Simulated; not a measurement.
# RbSbF6, PBE: a self-consistent calculation at fixed positions

Program: an electronic-structure code (development build), plane waves with its own PAW datasets. The cell is a known structure type with other elements put in, at an estimated volume. It was generated, and needn't be a real material.

## Input

Lengths are in Å, energies in eV and positions fractional. Keys for the starting density, mixing and convergence are left out.

```yaml
crystal:
  lattice:
    - [3.93144, 2.26982, 2.739344]
    - [-3.93144, 2.26982, 2.739344]
    - [0.0, -4.53964, 2.739344]
  atoms:
    - { symbol: Rb, position: [0.5, 0.5, 0.5] }
    - { symbol: Sb, position: [0.0, 0.0, 0.0] }
    - { symbol: F, position: [0.1993, 0.2839, 0.9179] }
    - { symbol: F, position: [0.9179, 0.1993, 0.2839] }
    - { symbol: F, position: [0.2839, 0.9179, 0.1993] }
    - { symbol: F, position: [0.8007, 0.7161, 0.0821] }
    - { symbol: F, position: [0.0821, 0.8007, 0.7161] }
    - { symbol: F, position: [0.7161, 0.0821, 0.8007] }
kpoints:
  mp_grid: { grid: [4, 4, 4], shift: [0.5, 0.5, 0.5] }
magnetization:
  spin_polarized: false
scf:
  occupations: { method: fermi_dirac, width: 0.0102 }
  lower_state_search: "off"
hamiltonian:
  pseudopotentials: { kind: paw }
  xc: pbe
basis:
  ecutwfc: 420
```

## Result

- Free energy: -14605.5024 eV per cell, -1825.6878 eV per atom (its zero depends on the PAW datasets)
- Energy extrapolated to zero smearing: -14605.5024 eV per cell
- Valence electrons: 66
- k-points at the start of the run: 12
- Spin: not polarised

Electrons near each atom are the smooth valence density's integral over a sphere (radii in Å: Rb 1.40, Sb 1.40, F 0.96). The spheres may overlap, only waves up to 11 Å⁻¹ are summed, and the values aren't ionic charges.

| Atom | Electrons |
|---|---|
| Rb 1 | 7.43 |
| Sb 2 | 14.72 |
| F 3 | 6.76 |
| F 4 | 6.76 |
| F 5 | 6.76 |
| F 6 | 6.76 |
| F 7 | 6.76 |
| F 8 | 6.76 |

Long-wave Fourier components of the smooth valence density, as its integral over the cell times exp(-iG·r), in electrons:

| h k l | d, Å | Re | Im |
|---|---|---|---|
| 0 0 1 | 5.243 | 17.9 | 0.00 |
| 0 1 0 | 5.243 | 17.9 | 0.00 |
| 1 0 0 | 5.243 | 17.9 | 0.00 |
| 0 1 -1 | 3.931 | 15.8 | 0.00 |
| 1 0 -1 | 3.931 | 15.8 | 0.00 |
| 1 -1 0 | 3.931 | 15.8 | 0.00 |
| 0 1 1 | 3.518 | 15.1 | 0.00 |
| 1 0 1 | 3.518 | 15.1 | 0.00 |
| 1 1 0 | 3.518 | 15.1 | 0.00 |
| 1 -1 1 | 3.146 | 11.0 | 0.00 |
| 1 -1 -1 | 3.146 | 11.0 | 0.00 |
| 1 1 -1 | 3.146 | 11.0 | 0.00 |
| 1 1 1 | 2.739 | -21.0 | 0.00 |
| 0 0 2 | 2.622 | -0.91 | 0.00 |

This state isn't known to be the ground state.
